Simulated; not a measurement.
# NiSnF6, r2SCAN +U: a self-consistent calculation at fixed positions

Program: an electronic-structure code (development build), plane waves with its own PAW datasets. The cell is strained, with displaced atoms. It was generated, and needn't be a real material.

## Input

Lengths are in Å, energies in eV and positions fractional. Keys for the starting density, mixing and convergence are left out.

```yaml
crystal:
  lattice:
    - [2.632267, 4.518491, 0.00444]
    - [-2.652846, 4.530372, 0.010928]
    - [-2.651764, 1.521982, 4.679723]
  atoms:
    - { symbol: Ni, position: [0.522666, 0.9944, 0.487457] }
    - { symbol: Sn, position: [0.962831, 0.98931, 0.953554] }
    - { symbol: F, position: [0.414211, 0.559182, 0.252586] }
    - { symbol: F, position: [0.988601, 0.207006, 0.259674] }
    - { symbol: F, position: [0.835891, 0.772126, 0.270178] }
    - { symbol: F, position: [0.648988, 0.365343, 0.774999] }
    - { symbol: F, position: [0.021996, 0.787118, 0.780846] }
    - { symbol: F, position: [0.186753, 0.221418, 0.719318] }
kpoints:
  mp_grid: { grid: [4, 5, 4], shift: [0.0, 0.5, 0.5] }
magnetization:
  spin_polarized: true
scf:
  occupations: { method: methfessel_paxton, width: 0.1168 }
hamiltonian:
  pseudopotentials: { kind: paw }
  xc: r2scan
  hubbard:
    projectors: all-electron-ortho-atomic
    sites: [{ species: Ni, l: d, u_eff: 5.67 }]
basis:
  ecutwfc: 500
```

## Result

- Free energy: -16737.0736 eV per cell, -2092.1342 eV per atom (its zero depends on the PAW datasets)
- Energy extrapolated to zero smearing: -16737.0736 eV per cell
- Valence electrons: 74
- k-points at the start of the run: 40
- Spin: collinear
- Total spin moment of the cell: about 2.0 μB

Electrons near each atom are the smooth valence density's integral over a sphere (radii in Å: Ni 1.38, Sn 1.40, F 0.96). The spheres may overlap, only waves up to 11 Å⁻¹ are summed, and the values aren't ionic charges. The spin moments are the program's own, from other spheres that don't overlap.

| Atom | Electrons | Spin moment, μB |
|---|---|---|
| Ni 1 | 16.29 | 1.86 |
| Sn 2 | 14.49 | 0.00 |
| F 3 | 6.68 | 0.01 |
| F 4 | 6.64 | 0.02 |
| F 5 | 6.76 | 0.01 |
| F 6 | 7.05 | 0.00 |
| F 7 | 6.92 | 0.01 |
| F 8 | 6.70 | 0.01 |

Eigenvalues of the Hubbard occupation matrices (spin up; spin down):

- Ni 1 3d: 1.00 1.00 1.00 1.00 1.00; 0.04 0.05 1.00 1.00 1.00

Long-wave Fourier components of the smooth valence density, as the integral over the cell of the density times exp(-iG·r), in electrons:

| h k l | d, Å | Re | Im |
|---|---|---|---|
| 0 0 1 | 4.674 | -5.59 | 1.33 |
| 0 1 1 | 4.352 | 0.95 | 4.77 |
| 1 0 0 | 4.331 | 4.09 | 5.34 |
| 1 1 0 | 4.301 | 1.40 | 5.41 |
| 0 1 0 | 3.823 | 19.1 | -1.24 |
| 1 0 -1 | 3.820 | 18.9 | -3.34 |
| 1 1 1 | 3.807 | 22.2 | 6.04 |
| 0 1 2 | 2.787 | 19.3 | 8.20 |
| 1 0 1 | 2.777 | 22.3 | 4.57 |
| 1 1 -1 | 2.767 | 24.8 | -0.90 |
| 1 -1 -1 | 2.643 | 1.56 | -1.65 |
| 1 2 1 | 2.625 | 9.97 | 6.01 |
| 2 1 0 | 2.615 | 7.33 | 2.55 |
| 1 0 -2 | 2.388 | -7.98 | -0.92 |

This state isn't known to be the ground state.
